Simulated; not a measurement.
# FeNaO2, a composed functional: a self-consistent calculation at fixed positions

Program: an electronic-structure code (development build), plane waves with its own PAW datasets. The cell is a known structure type with other elements put in, at an estimated volume. It was generated, and needn't be a real material.

## Input

Lengths are in Å, energies in eV and positions fractional. Keys for the starting density, mixing and convergence are left out.

```yaml
crystal:
  lattice:
    - [1.492028, 2.584267, 0.0]
    - [-1.492028, 2.584267, 0.0]
    - [0.0, -1.722841, 5.435075]
  atoms:
    - { symbol: Fe, position: [0.5, 0.5, 0.5], spin: 4.0 }
    - { symbol: Na, position: [0.0, 0.0, 0.0] }
    - { symbol: O, position: [0.235, 0.235, 0.705] }
    - { symbol: O, position: [0.765, 0.765, 0.295] }
kpoints:
  mp_grid: { grid: [7, 7, 4], shift: [0, 0, 0] }
magnetization:
  spin_polarized: true
scf:
  occupations: { method: fermi_dirac }
hamiltonian:
  pseudopotentials: { kind: paw }
  xc: { exchange: pbesol, correlation: pbesol, exx: { coeff: 0.114 } }
basis:
  ecutwfc: 420
```

## Result

- Free energy: -7054.0962 eV per cell, -1763.5241 eV per atom (its zero depends on the PAW datasets)
- Energy extrapolated to zero smearing: -7054.0961 eV per cell
- Valence electrons: 37
- k-points at the start of the run: 60
- Spin: collinear
- Total spin moment of the cell: about 5.0 μB

Electrons near each atom are the smooth valence density's integral over a sphere (radii in Å: Fe 1.40, Na 1.40, O 0.95). The spheres may overlap, only waves up to 11 Å⁻¹ are summed, and the values aren't ionic charges. The spin moments are the program's own, from other spheres that don't overlap.

| Atom | Electrons | Spin moment, μB |
|---|---|---|
| Fe 1 | 15.74 | 3.93 |
| Na 2 | 8.55 | 0.01 |
| O 3 | 5.70 | 0.36 |
| O 4 | 5.70 | 0.36 |

Long-wave Fourier components of the smooth valence density, as its integral over the cell times exp(-iG·r), in electrons:

| h k l | d, Å | Re | Im |
|---|---|---|---|
| 0 0 1 | 5.435 | -9.13 | 0.00 |
| 0 0 2 | 2.717 | 9.77 | 0.00 |
| 1 0 0 | 2.552 | -3.15 | 0.00 |
| 0 1 0 | 2.552 | -3.15 | 0.00 |
| 1 1 -1 | 2.552 | -3.15 | 0.00 |
| 1 0 -1 | 2.463 | 8.38 | 0.00 |
| 0 1 -1 | 2.463 | 8.38 | 0.00 |
| 1 1 0 | 2.463 | 8.38 | 0.00 |
| 1 0 1 | 2.183 | 21.0 | 0.00 |
| 0 1 1 | 2.183 | 21.0 | 0.00 |
| 1 1 -2 | 2.183 | 21.0 | 0.00 |
| 0 1 -2 | 2.025 | -0.30 | 0.00 |
| 1 0 -2 | 2.025 | -0.30 | 0.00 |
| 1 1 1 | 2.025 | -0.30 | 0.00 |

This state isn't known to be the ground state.
